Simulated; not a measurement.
# Ca2Au2Ge2, r2SCAN: a self-consistent calculation at fixed positions

Program: an electronic-structure code (development build), plane waves with its own PAW datasets. The cell is a known structure type with other elements put in, at an estimated volume. It was generated, and needn't be a real material.

## Input

Lengths are in Å, energies in eV and positions fractional. Keys for the starting density, mixing and convergence are left out.

```yaml
crystal:
  lattice:
    - [4.470296, 0.0, 0.0]
    - [-2.235148, 3.871392, 0.0]
    - [0.0, 0.0, 7.346481]
  atoms:
    - { symbol: Ca, position: [0.0, 0.0, 0.9628] }
    - { symbol: Ca, position: [0.0, 0.0, 0.4628] }
    - { symbol: Au, position: [0.3333, 0.6667, 0.25] }
    - { symbol: Au, position: [0.6666, 0.3333, 0.75] }
    - { symbol: Ge, position: [0.3333, 0.6667, 0.6705] }
    - { symbol: Ge, position: [0.6666, 0.3333, 0.1705] }
kpoints:
  mp_grid: { grid: [5, 5, 3], shift: [0.0, 0.0, 0.5] }
magnetization:
  spin_polarized: false
scf:
  occupations: { method: fermi_dirac }
  lower_state_search: "off"
hamiltonian:
  pseudopotentials: { kind: paw }
  xc: r2scan
basis:
  ecutwfc: 500
```

## Result

- Free energy: -38580.3553 eV per cell, -6430.0592 eV per atom (its zero depends on the PAW datasets)
- Energy extrapolated to zero smearing: -38580.3058 eV per cell
- Valence electrons: 86
- k-points at the start of the run: 24
- Spin: not polarised

Electrons near each atom are the smooth valence density's integral over a sphere (radii in Å: Ca 1.40, Au 1.40, Ge 1.40). The spheres may overlap, only waves up to 11 Å⁻¹ are summed, and the values aren't ionic charges.

| Atom | Electrons |
|---|---|
| Ca 1 | 8.48 |
| Ca 2 | 8.48 |
| Au 3 | 18.00 |
| Au 4 | 18.00 |
| Ge 5 | 12.96 |
| Ge 6 | 12.96 |

Long-wave Fourier components of the smooth valence density, as the integral over the cell of the density times exp(-iG·r), in electrons:

| h k l | d, Å | Re | Im |
|---|---|---|---|
| 0 1 0 | 3.871 | -11.6 | 0.00 |
| 1 0 0 | 3.871 | -11.7 | -0.01 |
| 1 -1 0 | 3.871 | -11.7 | -0.01 |
| 0 0 2 | 3.673 | -27.3 | -12.2 |
| 0 1 1 | 3.425 | 6.80 | -8.65 |
| 0 1 -1 | 3.425 | -6.80 | -8.65 |
| 1 0 1 | 3.425 | -6.80 | 8.65 |
| 1 0 -1 | 3.425 | 6.79 | 8.65 |
| 1 -1 1 | 3.425 | 6.80 | -8.65 |
| 1 -1 -1 | 3.425 | -6.79 | -8.65 |
| 0 1 2 | 2.665 | 24.2 | 12.1 |
| 0 1 -2 | 2.665 | 24.2 | -12.1 |
| 1 0 2 | 2.665 | 24.2 | 12.1 |
| 1 0 -2 | 2.665 | 24.2 | -12.1 |

This state isn't known to be the ground state.
